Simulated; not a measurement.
# Cl6K2Ti, a composed functional +U: a self-consistent calculation at fixed positions

Program: an electronic-structure code (development build), plane waves with its own PAW datasets. The cell is strained, with displaced atoms. It was generated, and needn't be a real material.

## Input

Lengths are in Å, energies in eV and positions fractional. Keys for the starting density, mixing and convergence are left out.

```yaml
crystal:
  lattice:
    - [-0.064911, 5.284878, 4.9814]
    - [5.075765, 0.168008, 4.748481]
    - [5.064402, 5.040596, 0.179371]
  atoms:
    - { symbol: Cl, position: [0.765762, 0.262743, 0.245793] }
    - { symbol: Cl, position: [0.232236, 0.763258, 0.227538] }
    - { symbol: Cl, position: [0.221209, 0.766533, 0.757073] }
    - { symbol: Cl, position: [0.753824, 0.223161, 0.79859] }
    - { symbol: Cl, position: [0.238669, 0.227913, 0.781065] }
    - { symbol: Cl, position: [0.770985, 0.766766, 0.23273] }
    - { symbol: K, position: [0.223249, 0.246628, 0.270163] }
    - { symbol: K, position: [0.763023, 0.714755, 0.811056] }
    - { symbol: Ti, position: [0.962192, 0.008394, 0.991141] }
kpoints:
  mp_grid: { grid: [3, 3, 3], shift: [0.0, 0.0, 0.0] }
magnetization:
  spin_polarized: false
scf:
  occupations: { method: fermi_dirac, width: 0.051 }
  lower_state_search: "off"
hamiltonian:
  pseudopotentials: { kind: paw }
  xc: { exchange: { pbe: 0.14, rpw86: 0.86 }, correlation: pbe }
  hubbard:
    projectors: all-electron-ortho-atomic
    sites: [{ species: Ti, l: d, u_eff: 4.92 }]
basis:
  ecutwfc: 420
```

## Result

- Free energy: -12191.4702 eV per cell, -1354.6078 eV per atom (its zero depends on the PAW datasets)
- Energy extrapolated to zero smearing: -12191.4702 eV per cell
- Valence electrons: 72
- k-points at the start of the run: 14
- Spin: not polarised

Electrons near each atom are the smooth valence density's integral over a sphere (radii in Å: Cl 1.28, K 1.40, Ti 1.40). The spheres may overlap, only waves up to 11 Å⁻¹ are summed, and the values aren't ionic charges.

| Atom | Electrons |
|---|---|
| Cl 1 | 6.20 |
| Cl 2 | 6.21 |
| Cl 3 | 6.22 |
| Cl 4 | 6.39 |
| Cl 5 | 6.22 |
| Cl 6 | 6.37 |
| K 7 | 7.78 |
| K 8 | 7.80 |
| Ti 9 | 11.34 |

Eigenvalues of the Hubbard occupation matrices (for one spin):

- Ti 9 3d: 0.13 0.14 0.18 0.34 0.40

Long-wave Fourier components of the smooth valence density, as its integral over the cell times exp(-iG·r), in electrons:

| h k l | d, Å | Re | Im |
|---|---|---|---|
| 1 0 0 | 5.959 | 15.3 | 2.24 |
| 1 1 1 | 5.860 | 9.14 | 2.25 |
| 0 1 0 | 5.588 | 11.4 | -0.59 |
| 0 0 1 | 5.575 | 16.3 | -0.30 |
| 0 1 1 | 5.102 | 6.76 | 2.33 |
| 1 0 1 | 5.065 | 7.48 | 5.57 |
| 1 1 0 | 4.763 | 6.68 | 0.03 |
| 2 1 1 | 3.624 | 9.66 | 3.40 |
| 1 -1 0 | 3.620 | 10.5 | -0.13 |
| 1 1 2 | 3.569 | 9.93 | -1.03 |
| 1 0 -1 | 3.499 | 10.4 | 5.35 |
| 1 2 1 | 3.464 | 10.7 | 3.90 |
| 0 1 -1 | 3.333 | 10.3 | 1.03 |
| 2 0 1 | 3.129 | 1.97 | 4.54 |

This state isn't known to be the ground state.
